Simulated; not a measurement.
# H2SeBa2Si2Zn2, a composed functional: a self-consistent calculation at fixed positions

Program: an electronic-structure code (development build), plane waves with its own PAW datasets. The cell is a stack of two films. It was generated, and needn't be a real material.

## Input

Lengths are in Å, energies in eV and positions fractional. Keys for the starting density, mixing and convergence are left out.

```yaml
crystal:
  lattice:
    - [4.318205, -0.013255, -0.006812]
    - [2.170581, -3.775228, 0.06695]
    - [-0.02131, -0.25416, 13.48192]
  atoms:
    - { symbol: H, position: [0.507495, 0.353221, 0.186778] }
    - { symbol: H, position: [0.891337, 0.714938, 0.065465] }
    - { symbol: Se, position: [0.236119, 0.949077, 0.117613] }
    - { symbol: Ba, position: [0.129775, 0.870511, 0.536333] }
    - { symbol: Ba, position: [0.164234, 0.869903, 0.916047] }
    - { symbol: Si, position: [0.501041, 0.22316, 0.723008] }
    - { symbol: Si, position: [0.797617, 0.593066, 0.340564] }
    - { symbol: Zn, position: [0.568398, 0.201068, 0.348116] }
    - { symbol: Zn, position: [0.799981, 0.554783, 0.713066] }
kpoints:
  mp_grid: { grid: [5, 5, 2], shift: [0.0, 0.5, 0.0] }
magnetization:
  spin_polarized: false
scf:
  occupations: { method: fermi_dirac }
  lower_state_search: "off"
hamiltonian:
  pseudopotentials: { kind: paw }
  xc:
    exchange: { pbe: { weight: 1.0, kappa: 1.278, mu: 0.2781 } }
    correlation: pbesol
basis:
  ecutwfc: 420
```

## Result

- Free energy: -25610.2630 eV per cell, -2845.5848 eV per atom (its zero depends on the PAW datasets)
- Energy extrapolated to zero smearing: -25610.1801 eV per cell
- Valence electrons: 70
- k-points at the start of the run: 26
- Spin: not polarised

Electrons near each atom are the smooth valence density's integral over a sphere (radii in Å: H 0.66, Se 1.40, Ba 1.40, Si 1.40, Zn 1.40). The spheres may overlap, only waves up to 11 Å⁻¹ are summed, and the values aren't ionic charges.

| Atom | Electrons |
|---|---|
| H 1 | 0.48 |
| H 2 | 0.53 |
| Se 3 | 14.78 |
| Ba 4 | 7.39 |
| Ba 5 | 7.44 |
| Si 6 | 3.26 |
| Si 7 | 3.07 |
| Zn 8 | 11.35 |
| Zn 9 | 11.35 |

Long-wave Fourier components of the smooth valence density, as its integral over the cell times exp(-iG·r), in electrons:

| h k l | d, Å | Re | Im |
|---|---|---|---|
| 0 0 1 | 13.475 | -0.33 | -2.67 |
| 0 0 2 | 6.737 | -5.86 | -5.53 |
| 0 0 3 | 4.492 | 6.48 | -14.7 |
| 0 1 0 | 3.767 | 10.7 | 4.52 |
| 1 1 0 | 3.756 | 8.12 | -8.68 |
| 1 0 0 | 3.736 | -0.25 | -4.88 |
| 0 1 1 | 3.663 | 1.09 | -7.08 |
| 1 1 1 | 3.633 | 9.69 | -17.6 |
| 1 0 -1 | 3.620 | 13.6 | -22.9 |
| 1 1 -1 | 3.604 | -1.75 | -6.00 |
| 0 1 -1 | 3.593 | 16.8 | 21.4 |
| 1 0 1 | 3.581 | -4.93 | -4.66 |
| 0 0 4 | 3.369 | -12.6 | -0.61 |
| 0 1 2 | 3.341 | 22.7 | 2.52 |

This state isn't known to be the ground state.
